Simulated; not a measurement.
# F6TlLu3, PBE: a self-consistent calculation at fixed positions

Program: an electronic-structure code (development build), plane waves with its own PAW datasets. The cell is a known structure type with other elements put in, at an estimated volume. It was generated, and needn't be a real material.

## Input

Lengths are in Å, energies in eV and positions fractional. Keys for the starting density, mixing and convergence are left out.

```yaml
crystal:
  lattice:
    - [0.0, 6.178701, 0.0]
    - [6.178701, 0.0, 0.0]
    - [3.089351, 3.089351, -4.386059]
  atoms:
    - { symbol: F, position: [0.0, 0.29, 0.0] }
    - { symbol: F, position: [0.29, 0.0, 0.0] }
    - { symbol: F, position: [0.0, 0.71, 0.0] }
    - { symbol: F, position: [0.71, 0.0, 0.0] }
    - { symbol: Tl, position: [0.0, 0.0, 0.0] }
    - { symbol: F, position: [0.21, 0.21, 0.58] }
    - { symbol: F, position: [0.79, 0.79, 0.42] }
    - { symbol: Lu, position: [0.5, 0.5, 0.0] }
    - { symbol: Lu, position: [0.75, 0.25, 0.5] }
    - { symbol: Lu, position: [0.25, 0.75, 0.5] }
kpoints:
  mp_grid: { grid: [4, 4, 4], shift: [0.0, 0.0, 0.0] }
magnetization:
  spin_polarized: false
scf:
  occupations: { method: fermi_dirac }
  lower_state_search: "off"
hamiltonian:
  pseudopotentials: { kind: paw }
  xc: pbe
basis:
  ecutwfc: 420
```

## Result

- Free energy: -60480.5884 eV per cell, -6048.0588 eV per atom (its zero depends on the PAW datasets)
- Energy extrapolated to zero smearing: -60480.4782 eV per cell
- Valence electrons: 130
- k-points at the start of the run: 13
- Spin: not polarised

Electrons near each atom are the smooth valence density's integral over a sphere (radii in Å: F 0.96, Tl 1.40, Lu 1.40). The spheres may overlap, only waves up to 11 Å⁻¹ are summed, and the values aren't ionic charges.

| Atom | Electrons |
|---|---|
| F 1 | 6.89 |
| F 2 | 6.89 |
| F 3 | 6.89 |
| F 4 | 6.89 |
| Tl 5 | 14.11 |
| F 6 | 6.84 |
| F 7 | 6.84 |
| Lu 8 | 22.70 |
| Lu 9 | 22.63 |
| Lu 10 | 22.63 |

Long-wave Fourier components of the smooth valence density, as its integral over the cell times exp(-iG·r), in electrons:

| h k l | d, Å | Re | Im |
|---|---|---|---|
| 0 1 0 | 5.051 | 1.60 | 0.00 |
| 0 1 1 | 5.051 | 1.60 | 0.00 |
| 1 0 0 | 5.051 | 1.60 | 0.00 |
| 1 0 1 | 5.051 | 1.60 | 0.00 |
| 0 0 1 | 4.386 | 2.82 | 0.00 |
| 1 -1 0 | 4.369 | -4.56 | 0.00 |
| 1 1 1 | 4.369 | -4.56 | 0.00 |
| 1 1 0 | 3.095 | 44.1 | 0.00 |
| 1 1 2 | 3.095 | 44.1 | 0.00 |
| 1 -1 1 | 3.095 | 44.1 | 0.00 |
| 1 -1 -1 | 3.095 | 44.1 | 0.00 |
| 0 2 1 | 3.089 | 71.6 | 0.00 |
| 2 0 1 | 3.089 | 71.6 | 0.00 |
| 0 1 2 | 2.643 | -9.04 | 0.00 |

This state isn't known to be the ground state.
